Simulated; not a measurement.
# MnGe2Sn6, a composed functional: a self-consistent calculation at fixed positions

Program: an electronic-structure code (development build), plane waves with its own PAW datasets. The cell is a known structure type with other elements put in, then strained and with its atoms displaced. It was generated, and needn't be a real material.

## Input

Lengths are in Å, energies in eV and positions fractional. Keys for the starting density, mixing and convergence are left out.

```yaml
crystal:
  lattice:
    - [6.331654, 0.01848, 0.016017]
    - [-3.149816, 5.534788, -0.026184]
    - [0.014344, -0.018796, 5.648842]
  atoms:
    - { symbol: Mn, position: [0.018831, 0.018328, 0.997522] }
    - { symbol: Ge, position: [0.328199, 0.662464, 0.498759] }
    - { symbol: Ge, position: [0.66306, 0.323795, 0.497614] }
    - { symbol: Sn, position: [0.361922, 0.997168, 0.255743] }
    - { symbol: Sn, position: [0.996113, 0.361861, 0.276822] }
    - { symbol: Sn, position: [0.639734, 0.648708, 0.277884] }
    - { symbol: Sn, position: [0.011648, 0.645226, 0.724119] }
    - { symbol: Sn, position: [0.639918, 0.013681, 0.723509] }
    - { symbol: Sn, position: [0.353898, 0.346514, 0.754356] }
kpoints:
  mp_grid: { grid: [3, 3, 3], shift: [0.5, 0.0, 0.5] }
magnetization:
  spin_polarized: false
scf:
  occupations: { method: gaussian, width: 0.1172 }
  lower_state_search: "off"
hamiltonian:
  pseudopotentials: { kind: paw }
  xc: { exchange: rpw86, correlation: none }
basis:
  ecutwfc: 420
```

## Result

- Free energy: -48445.6478 eV per cell, -5382.8498 eV per atom (its zero depends on the PAW datasets)
- Energy extrapolated to zero smearing: -48445.6203 eV per cell
- Valence electrons: 127
- k-points at the start of the run: 14
- Spin: not polarised

Electrons near each atom are the smooth valence density's integral over a sphere (radii in Å: Mn 1.40, Ge 1.40, Sn 1.40). The spheres may overlap, only waves up to 11 Å⁻¹ are summed, and the values aren't ionic charges.

| Atom | Electrons |
|---|---|
| Mn 1 | 14.40 |
| Ge 2 | 14.00 |
| Ge 3 | 14.01 |
| Sn 4 | 12.49 |
| Sn 5 | 12.56 |
| Sn 6 | 12.48 |
| Sn 7 | 12.52 |
| Sn 8 | 12.53 |
| Sn 9 | 12.48 |

Long-wave Fourier components of the smooth valence density, as its integral over the cell times exp(-iG·r), in electrons:

| h k l | d, Å | Re | Im |
|---|---|---|---|
| 0 0 1 | 5.649 | -19.1 | -0.04 |
| 0 1 0 | 5.544 | -3.53 | -2.72 |
| 1 0 0 | 5.512 | -5.04 | -2.68 |
| 1 -1 0 | 5.484 | -7.36 | -0.14 |
| 0 1 -1 | 3.970 | 22.0 | -3.06 |
| 1 -1 1 | 3.950 | 26.8 | -1.16 |
| 1 0 1 | 3.947 | 23.3 | -2.92 |
| 0 1 1 | 3.944 | 25.4 | -1.78 |
| 1 0 -1 | 3.943 | 20.6 | -4.29 |
| 1 -1 -1 | 3.920 | 24.5 | -1.40 |
| 1 1 0 | 3.200 | 5.52 | -0.41 |
| 1 -2 0 | 3.184 | 6.58 | -0.70 |
| 2 -1 0 | 3.166 | 5.41 | -1.12 |
| 0 0 2 | 2.824 | -15.8 | 1.94 |

This state isn't known to be the ground state.
